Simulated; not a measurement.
# SrZrO3, PBE: a self-consistent calculation at fixed positions

Program: an electronic-structure code (development build), plane waves with its own PAW datasets. The cell is a known structure type with other elements put in, at an estimated volume. It was generated, and needn't be a real material.

## Input

Lengths are in Å, energies in eV and positions fractional. Keys for the starting density, mixing and convergence are left out.

```yaml
crystal:
  lattice:
    - [3.886533, 0.0, 0.0]
    - [0.0, 3.886533, 0.0]
    - [0.0, 0.0, 3.886533]
  atoms:
    - { symbol: Sr, position: [0.5, 0.5, 0.5] }
    - { symbol: Zr, position: [0.0, 0.0, 0.0] }
    - { symbol: O, position: [0.5, 0.0, 0.0] }
    - { symbol: O, position: [0.0, 0.5, 0.0] }
    - { symbol: O, position: [0.0, 0.0, 0.5] }
kpoints:
  mp_grid: { grid: [5, 5, 5], shift: [0.5, 0.5, 0.5] }
magnetization:
  spin_polarized: false
scf:
  occupations: { method: fermi_dirac, width: 0.0444 }
  lower_state_search: "off"
hamiltonian:
  pseudopotentials: { kind: paw }
  xc: pbe
basis:
  ecutwfc: 420
```

## Result

- Free energy: -9437.3155 eV per cell, -1887.4631 eV per atom (its zero depends on the PAW datasets)
- Energy extrapolated to zero smearing: -9437.3155 eV per cell
- Valence electrons: 40
- k-points at the start of the run: 10
- Spin: not polarised

Electrons near each atom are the smooth valence density's integral over a sphere (radii in Å: Sr 1.40, Zr 1.40, O 0.95). The spheres may overlap, only waves up to 11 Å⁻¹ are summed, and the values aren't ionic charges.

| Atom | Electrons |
|---|---|
| Sr 1 | 8.10 |
| Zr 2 | 11.61 |
| O 3 | 5.90 |
| O 4 | 5.90 |
| O 5 | 5.90 |

Long-wave Fourier components of the smooth valence density, as its integral over the cell times exp(-iG·r), in electrons:

| h k l | d, Å | Re | Im |
|---|---|---|---|
| 0 0 1 | 3.886 | 6.75 | 0.00 |
| 0 1 0 | 3.886 | 6.75 | 0.00 |
| 1 0 0 | 3.886 | 6.75 | 0.00 |
| 0 1 1 | 2.748 | 5.22 | 0.00 |
| 0 1 -1 | 2.748 | 5.22 | 0.00 |
| 1 0 1 | 2.748 | 5.22 | 0.00 |
| 1 0 -1 | 2.748 | 5.22 | 0.00 |
| 1 1 0 | 2.748 | 5.22 | 0.00 |
| 1 -1 0 | 2.748 | 5.22 | 0.00 |
| 1 1 1 | 2.244 | -9.70 | 0.00 |
| 1 1 -1 | 2.244 | -9.70 | 0.00 |
| 1 -1 1 | 2.244 | -9.70 | 0.00 |
| 1 -1 -1 | 2.244 | -9.70 | 0.00 |
| 0 0 2 | 1.943 | 14.1 | 0.00 |

This state isn't known to be the ground state.
